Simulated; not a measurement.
# DyRbS2, PBE: a self-consistent calculation at fixed positions

Program: an electronic-structure code (development build), plane waves with its own PAW datasets. The cell is a known structure type with other elements put in, then strained and with its atoms displaced. It was generated, and needn't be a real material.

## Input

Lengths are in Å, energies in eV and positions fractional. Keys for the starting density, mixing and convergence are left out.

```yaml
crystal:
  lattice:
    - [4.061118, 0.00072, -0.002198]
    - [-2.029935, 3.537557, -0.005991]
    - [-2.034487, 1.163543, 7.727132]
  atoms:
    - { symbol: Dy, position: [0.484413, 0.479834, 0.503149] }
    - { symbol: Rb, position: [0.998353, 0.99831, 0.996947] }
    - { symbol: S, position: [0.231067, 0.76533, 0.684843] }
    - { symbol: S, position: [0.774645, 0.209406, 0.302349] }
kpoints:
  mp_grid: { grid: [5, 5, 3], shift: [0.0, 0.5, 0.5] }
magnetization:
  spin_polarized: false
scf:
  occupations: { method: fermi_dirac }
  lower_state_search: "off"
hamiltonian:
  pseudopotentials: { kind: paw }
  xc: pbe
basis:
  ecutwfc: 420
```

## Result

- Free energy: -15680.0504 eV per cell, -3920.0126 eV per atom (its zero depends on the PAW datasets)
- Energy extrapolated to zero smearing: -15679.6685 eV per cell
- Valence electrons: 41
- k-points at the start of the run: 38
- Spin: not polarised

Electrons near each atom are the smooth valence density's integral over a sphere (radii in Å: Dy 1.40, Rb 1.40, S 1.32). The spheres may overlap, only waves up to 11 Å⁻¹ are summed, and the values aren't ionic charges.

| Atom | Electrons |
|---|---|
| Dy 1 | 17.83 |
| Rb 2 | 7.48 |
| S 3 | 5.37 |
| S 4 | 5.32 |

Long-wave Fourier components of the smooth valence density, as the integral over the cell of the density times exp(-iG·r), in electrons:

| h k l | d, Å | Re | Im |
|---|---|---|---|
| 0 0 1 | 7.728 | -14.5 | 0.33 |
| 0 0 2 | 3.864 | 14.4 | -0.83 |
| 0 1 0 | 3.499 | -7.59 | -1.60 |
| 1 0 0 | 3.481 | -7.89 | -1.33 |
| 1 -1 -1 | 3.481 | -8.51 | -0.02 |
| 0 1 1 | 3.380 | 12.1 | 0.84 |
| 1 0 -1 | 3.373 | 12.0 | 1.93 |
| 1 -1 0 | 3.371 | 12.3 | 0.21 |
| 0 1 -1 | 3.025 | 21.5 | 1.99 |
| 1 -1 -2 | 3.008 | 21.7 | -0.91 |
| 1 0 1 | 3.006 | 21.5 | 1.22 |
| 1 0 -2 | 2.809 | -5.47 | -2.04 |
| 0 1 2 | 2.807 | -5.70 | -0.46 |
| 1 -1 1 | 2.806 | -5.26 | 0.48 |

This state isn't known to be the ground state. Spin polarisation was switched off, and a magnetic state may lie much lower.
